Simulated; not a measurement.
# P5Mg2Si2, r2SCAN: a self-consistent calculation at fixed positions

Program: an electronic-structure code (development build), plane waves with its own PAW datasets. The cell is a crystal's, with a point defect. It was generated, and needn't be a real material.

## Input

Lengths are in Å, energies in eV and positions fractional. Keys for the starting density, mixing and convergence are left out.

```yaml
crystal:
  lattice:
    - [2.966666, 4.866421, 0.058121]
    - [-2.636224, 4.67564, 0.037857]
    - [-0.09099, -3.128297, 5.097855]
  atoms:
    - { symbol: P, position: [0.557148, 0.940251, 0.717013] }
    - { symbol: P, position: [0.209222, 0.568835, 0.733551] }
    - { symbol: P, position: [0.947143, 0.210325, 0.740795] }
    - { symbol: P, position: [0.425792, 0.065138, 0.282348] }
    - { symbol: P, position: [0.797119, 0.437232, 0.283686] }
    - { symbol: Mg, position: [0.345748, 0.360333, 0.060917] }
    - { symbol: Mg, position: [0.644309, 0.660661, 0.934151] }
    - { symbol: Si, position: [0.164228, 0.161455, 0.468337] }
    - { symbol: Si, position: [0.836901, 0.852272, 0.522552] }
kpoints:
  mp_grid: { grid: [4, 4, 4], shift: [0.0, 0.5, 0.0] }
magnetization:
  spin_polarized: false
scf:
  occupations: { method: gaussian, width: 0.1142 }
  lower_state_search: "off"
hamiltonian:
  pseudopotentials: { kind: paw }
  xc: r2scan
basis:
  ecutwfc: 500
```

## Result

- Free energy: -8919.9041 eV per cell, -991.1005 eV per atom (its zero depends on the PAW datasets)
- Energy extrapolated to zero smearing: -8919.8864 eV per cell
- Valence electrons: 53
- k-points at the start of the run: 32
- Spin: not polarised

Electrons near each atom are the smooth valence density's integral over a sphere (radii in Å: P 1.39, Mg 1.40, Si 1.40). The spheres may overlap, only waves up to 11 Å⁻¹ are summed, and the values aren't ionic charges.

| Atom | Electrons |
|---|---|
| P 1 | 5.09 |
| P 2 | 5.06 |
| P 3 | 5.01 |
| P 4 | 5.18 |
| P 5 | 5.09 |
| Mg 6 | 9.56 |
| Mg 7 | 9.71 |
| Si 8 | 4.82 |
| Si 9 | 4.83 |

Long-wave Fourier components of the smooth valence density, as its integral over the cell times exp(-iG·r), in electrons:

| h k l | d, Å | Re | Im |
|---|---|---|---|
| 0 0 1 | 5.129 | 7.97 | 3.87 |
| 1 0 0 | 4.755 | -8.77 | 0.42 |
| 1 1 -1 | 4.524 | -3.29 | -1.21 |
| 0 1 0 | 4.487 | -6.34 | -2.69 |
| 1 0 -1 | 4.147 | -6.94 | -2.97 |
| 1 1 0 | 4.086 | -10.1 | -2.57 |
| 0 1 -1 | 3.993 | -3.70 | -0.02 |
| 1 0 1 | 3.067 | -11.9 | 0.93 |
| 0 1 1 | 2.979 | -14.9 | 1.24 |
| 1 1 -2 | 2.964 | -13.1 | 2.76 |
| 2 1 -1 | 2.846 | 12.8 | -1.86 |
| 1 -1 0 | 2.796 | 11.3 | 2.85 |
| 1 2 -1 | 2.683 | 11.3 | -0.68 |
| 1 1 1 | 2.608 | 0.43 | 1.05 |

This state isn't known to be the ground state.
